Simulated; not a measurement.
# TbAl3Ni2, r2SCAN: a self-consistent calculation at fixed positions

Program: an electronic-structure code (development build), plane waves with its own PAW datasets. The cell is a known structure type with other elements put in, then strained and with its atoms displaced. It was generated, and needn't be a real material.

## Input

Lengths are in Å, energies in eV and positions fractional. Keys for the starting density, mixing and convergence are left out.

```yaml
crystal:
  lattice:
    - [5.320801, 0.015886, -0.011234]
    - [-2.646643, 4.594341, 0.006715]
    - [-0.008718, 0.000984, 4.139664]
  atoms:
    - { symbol: Tb, position: [0.971832, 0.989067, 0.007489] }
    - { symbol: Al, position: [0.514214, 0.016171, 0.48532] }
    - { symbol: Al, position: [0.507261, 0.510128, 0.535965] }
    - { symbol: Al, position: [0.000255, 0.511658, 0.484155] }
    - { symbol: Ni, position: [0.321246, 0.666955, 0.002294] }
    - { symbol: Ni, position: [0.679814, 0.34765, 0.990351] }
kpoints:
  mp_grid: { grid: [4, 4, 4], shift: [0.0, 0.5, 0.5] }
magnetization:
  spin_polarized: false
scf:
  occupations: { method: fermi_dirac, width: 0.0413 }
  lower_state_search: standard
hamiltonian:
  pseudopotentials: { kind: paw }
  xc: r2scan
basis:
  ecutwfc: 500
```

## Result

- Free energy: -23266.4303 eV per cell, -3877.7384 eV per atom (its zero depends on the PAW datasets)
- Energy extrapolated to zero smearing: -23266.4141 eV per cell
- Valence electrons: 64
- k-points at the start of the run: 32
- Spin: not polarised

Electrons near each atom are the smooth valence density's integral over a sphere (radii in Å: Tb 1.40, Al 1.40, Ni 1.38). The spheres may overlap, only waves up to 11 Å⁻¹ are summed, and the values aren't ionic charges.

| Atom | Electrons |
|---|---|
| Tb 1 | 16.72 |
| Al 2 | 2.30 |
| Al 3 | 2.30 |
| Al 4 | 2.34 |
| Ni 5 | 17.68 |
| Ni 6 | 17.73 |

Long-wave Fourier components of the smooth valence density, as its integral over the cell times exp(-iG·r), in electrons:

| h k l | d, Å | Re | Im |
|---|---|---|---|
| 1 0 0 | 4.618 | -0.53 | 2.91 |
| 0 1 0 | 4.602 | -3.76 | 1.87 |
| 1 -1 0 | 4.595 | -3.57 | 0.80 |
| 0 0 1 | 4.140 | 41.2 | 0.10 |
| 1 0 -1 | 3.088 | 1.12 | 2.97 |
| 1 -1 -1 | 3.081 | -3.32 | 1.31 |
| 0 1 1 | 3.079 | -1.67 | 0.42 |
| 1 0 1 | 3.077 | -0.61 | 1.03 |
| 0 1 -1 | 3.077 | -3.46 | 2.57 |
| 1 -1 1 | 3.070 | -1.42 | 0.11 |
| 1 1 0 | 2.665 | 35.3 | 1.32 |
| 2 -1 0 | 2.660 | 35.1 | 3.90 |
| 1 -2 0 | 2.651 | 35.6 | 2.65 |
| 2 0 0 | 2.309 | -6.22 | 3.25 |

This state isn't known to be the ground state.
